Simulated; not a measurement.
# NiO2H2, a composed functional: a self-consistent calculation at fixed positions

Program: an electronic-structure code (development build), plane waves with its own PAW datasets. The cell matches entry 1548811 of the Crystallography Open Database, at 1.012 times its volume per atom.

## Input

Lengths are in Å, energies in eV and positions fractional. Keys for the starting density, mixing and convergence are left out.

```yaml
crystal:
  lattice:
    - [3.139549, 0.0, 0.0]
    - [-1.569774, 2.718931, 0.0]
    - [0.0, 0.0, 4.62478]
  atoms:
    - { symbol: Ni, position: [0.0, 0.0, 0.0], spin: 2.0 }
    - { symbol: O, position: [0.3333, 0.6667, 0.2153] }
    - { symbol: O, position: [0.6667, 0.3333, 0.7847] }
    - { symbol: H, position: [0.3333, 0.6667, 0.4537] }
    - { symbol: H, position: [0.6667, 0.3333, 0.5463] }
kpoints:
  mp_grid: { grid: [4, 4, 2], shift: [0, 0, 0] }
magnetization:
  spin_polarized: true
scf:
  occupations: { method: fermi_dirac }
hamiltonian:
  pseudopotentials: { kind: paw }
  xc:
    exchange: pbe
    correlation: pbe
    exx: { coeff: 0.2, omega: 0.205 }
basis:
  ecutwfc: 420
```

## Result

The hybrid ran on the mesh above. Its free energy and density were then corrected to a 7×7×4 mesh, by adding the change that a PBE run showed between the two meshes.

- Free energy: -7004.3309 eV per cell, -1400.8662 eV per atom (its zero depends on the PAW datasets)
- Valence electrons: 32
- k-points at the start of the run: 14
- Spin: collinear
- Total spin moment of the cell: about 2.0 μB

Electrons near each atom are the smooth valence density's integral over a sphere (radii in Å: Ni 1.38, O 0.95, H 0.66). The spheres may overlap, only waves up to 11 Å⁻¹ are summed, and the values aren't ionic charges. The spin moments are the program's own, from other spheres that don't overlap.

| Atom | Electrons | Spin moment, μB |
|---|---|---|
| Ni 1 | 17.65 | 1.71 |
| O 2 | 5.78 | 0.07 |
| O 3 | 5.78 | 0.07 |
| H 4 | 0.77 | 0.00 |
| H 5 | 0.77 | 0.00 |

Long-wave Fourier components of the smooth valence density, as its integral over the cell times exp(-iG·r), in electrons:

| h k l | d, Å | Re | Im |
|---|---|---|---|
| 0 0 1 | 4.625 | 16.6 | 0.00 |
| 1 0 0 | 2.719 | 8.21 | 0.00 |
| 0 1 0 | 2.719 | 8.21 | 0.00 |
| 1 -1 0 | 2.719 | 8.20 | 0.00 |
| 0 1 1 | 2.344 | 17.8 | 0.00 |
| 0 1 -1 | 2.344 | 4.96 | 0.00 |
| 1 0 1 | 2.344 | 4.96 | 0.00 |
| 1 0 -1 | 2.344 | 17.8 | 0.00 |
| 1 -1 1 | 2.344 | 17.8 | 0.00 |
| 1 -1 -1 | 2.344 | 4.96 | 0.00 |
| 0 0 2 | 2.312 | 5.59 | 0.00 |
| 1 0 2 | 1.762 | 9.93 | 0.00 |
| 1 0 -2 | 1.762 | 12.9 | 0.00 |
| 0 1 2 | 1.762 | 12.9 | 0.00 |

This state isn't known to be the ground state.
